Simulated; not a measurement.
# U4B4N4, r2SCAN: a self-consistent calculation at fixed positions

Program: an electronic-structure code (development build), plane waves with its own PAW datasets. The cell matches entry 1511244 of the Crystallography Open Database, at 1.040 times its volume per atom.

## Input

Lengths are in Å, energies in eV and positions fractional. Keys for the starting density, mixing and convergence are left out.

```yaml
crystal:
  lattice:
    - [1.81622964, 5.9917695, 0.0]
    - [3.63245928, -11.983539, 0.0]
    - [0.0, 0.0, -3.36932864]
  symmetry: { detect: false, time_reversal: true }
  atoms:
    - { symbol: U, position: [0.1386, 0.4307, 0.75], spin: 2.0 }
    - { symbol: U, position: [0.1386, 0.9307, 0.75], spin: 2.0 }
    - { symbol: U, position: [0.8614, 0.0693, 0.25], spin: 2.0 }
    - { symbol: U, position: [0.8614, 0.5693, 0.25], spin: 2.0 }
    - { symbol: B, position: [0.4624, 0.2688, 0.75] }
    - { symbol: B, position: [0.4624, 0.7688, 0.75] }
    - { symbol: B, position: [0.5376, 0.2312, 0.25] }
    - { symbol: B, position: [0.5376, 0.7312, 0.25] }
    - { symbol: "N", position: [0.3357, 0.33215, 0.75] }
    - { symbol: "N", position: [0.3357, 0.83215, 0.75] }
    - { symbol: "N", position: [0.6643, 0.16785, 0.25] }
    - { symbol: "N", position: [0.6643, 0.66785, 0.25] }
kpoints:
  mp_grid: { grid: [5, 3, 5], shift: [0.5, 0.0, 0.0] }
magnetization:
  spin_polarized: true
scf:
  occupations: { method: fermi_dirac, width: 0.0161 }
  lower_state_search: "off"
hamiltonian:
  pseudopotentials: { kind: paw }
  xc: r2scan
basis:
  ecutwfc: 500
```

## Result

- Free energy: -58576.1154 eV per cell, -4881.3429 eV per atom (its zero depends on the PAW datasets)
- Energy extrapolated to zero smearing: -58576.1139 eV per cell
- Valence electrons: 88
- k-points at the start of the run: 38
- Spin: collinear
- Total spin moment of the cell: about 7.8 μB

Electrons near each atom are the smooth valence density's integral over a sphere (radii in Å: U 1.40, B 1.15, N 1.02). The spheres may overlap, only waves up to 11 Å⁻¹ are summed, and the values aren't ionic charges. The spin moments are the program's own, from other spheres that don't overlap.

| Atom | Electrons | Spin moment, μB |
|---|---|---|
| U 1 | 11.04 | 1.56 |
| U 2 | 11.04 | 1.56 |
| U 3 | 11.04 | 1.56 |
| U 4 | 11.04 | 1.56 |
| B 5 | 3.42 | -0.02 |
| B 6 | 3.42 | -0.02 |
| B 7 | 3.42 | -0.02 |
| B 8 | 3.42 | -0.02 |
| N 9 | 5.13 | -0.06 |
| N 10 | 5.13 | -0.06 |
| N 11 | 5.13 | -0.06 |
| N 12 | 5.13 | -0.06 |

Long-wave Fourier components of the smooth valence density, as the integral over the cell of the density times exp(-iG·r), in electrons:

| h k l | d, Å | Re | Im |
|---|---|---|---|
| 1 -2 0 | 5.992 | -7.03 | 0.00 |
| 0 2 0 | 3.476 | 3.47 | 0.00 |
| 1 0 0 | 3.476 | 3.47 | 0.00 |
| 2 -4 0 | 2.996 | -24.4 | 0.00 |
| 1 -2 1 | 2.937 | 6.50 | 0.00 |
| 1 -2 -1 | 2.937 | -6.50 | 0.00 |
| 1 -4 0 | 2.687 | -6.44 | 0.00 |
| 2 -2 0 | 2.687 | -6.44 | 0.00 |
| 0 2 1 | 2.419 | -21.2 | 0.00 |
| 0 2 -1 | 2.419 | 21.2 | 0.00 |
| 1 0 1 | 2.419 | 21.2 | 0.00 |
| 1 0 -1 | 2.419 | -21.2 | 0.00 |
| 2 -4 1 | 2.239 | 2.26 | 0.00 |
| 2 -4 -1 | 2.239 | -2.26 | 0.00 |

A later search on this cell and these settings reached a state 11 meV per atom lower, so the state above isn't the ground state. An open f shell has many self-consistent states, and a run often ends in a higher one.
